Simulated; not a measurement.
# P2Rb4V, PBE +U: a self-consistent calculation at fixed positions

Program: an electronic-structure code (development build), plane waves with its own PAW datasets. The cell is a known structure type with other elements put in, at an estimated volume. It was generated, and needn't be a real material.

## Input

Lengths are in Å, energies in eV and positions fractional. Keys for the starting density, mixing and convergence are left out.

```yaml
crystal:
  lattice:
    - [5.920967, 0.0, 0.0]
    - [-2.960484, 5.127708, 0.0]
    - [0.0, -3.418468, 8.876503]
  atoms:
    - { symbol: P, position: [0.07885, 0.1577, 0.23655] }
    - { symbol: P, position: [0.92115, 0.8423, 0.76345] }
    - { symbol: Rb, position: [0.37662, 0.75324, 0.12986] }
    - { symbol: Rb, position: [0.62338, 0.24676, 0.87014] }
    - { symbol: Rb, position: [0.20862, 0.41724, 0.62586] }
    - { symbol: Rb, position: [0.79138, 0.58276, 0.37414] }
    - { symbol: V, position: [0.0, 0.0, 0.0] }
kpoints:
  mp_grid: { grid: [4, 4, 2], shift: [0.0, 0.0, 0.5] }
magnetization:
  spin_polarized: false
scf:
  occupations: { method: fermi_dirac }
  lower_state_search: "off"
hamiltonian:
  pseudopotentials: { kind: paw }
  xc: pbe
  hubbard:
    projectors: all-electron-ortho-atomic
    sites: [{ species: V, l: d, u_eff: 2.05 }]
basis:
  ecutwfc: 420
```

## Result

- Free energy: -17490.6859 eV per cell, -2498.6694 eV per atom (its zero depends on the PAW datasets)
- Energy extrapolated to zero smearing: -17490.5820 eV per cell
- Valence electrons: 59
- k-points at the start of the run: 10
- Spin: not polarised

Electrons near each atom are the smooth valence density's integral over a sphere (radii in Å: P 1.39, Rb 1.40, V 1.40). The spheres may overlap, only waves up to 11 Å⁻¹ are summed, and the values aren't ionic charges.

| Atom | Electrons |
|---|---|
| P 1 | 4.61 |
| P 2 | 4.61 |
| Rb 3 | 7.48 |
| Rb 4 | 7.48 |
| Rb 5 | 7.46 |
| Rb 6 | 7.46 |
| V 7 | 12.39 |

Eigenvalues of the Hubbard occupation matrices (for one spin):

- V 7 3d: 0.23 0.23 0.33 0.34 0.75

Long-wave Fourier components of the smooth valence density, as its integral over the cell times exp(-iG·r), in electrons:

| h k l | d, Å | Re | Im |
|---|---|---|---|
| 0 0 1 | 8.877 | 12.9 | 0.00 |
| 1 0 0 | 5.035 | 11.6 | 0.00 |
| 1 -1 0 | 5.035 | 11.6 | 0.00 |
| 0 1 -1 | 5.035 | 11.6 | 0.00 |
| 1 -1 1 | 4.785 | 3.84 | 0.00 |
| 0 1 0 | 4.785 | 3.84 | 0.00 |
| 1 0 -1 | 4.785 | 3.84 | 0.00 |
| 0 0 2 | 4.438 | 2.73 | 0.00 |
| 0 1 -2 | 4.062 | 1.76 | 0.00 |
| 1 0 1 | 4.062 | 1.76 | 0.00 |
| 1 -1 -1 | 4.062 | 1.76 | 0.00 |
| 1 -1 2 | 3.694 | 23.0 | 0.00 |
| 0 1 1 | 3.694 | 23.0 | 0.00 |
| 1 0 -2 | 3.694 | 23.0 | 0.00 |

A later search on this cell and these settings reached a state 22 meV per atom lower, so the state above isn't the ground state.
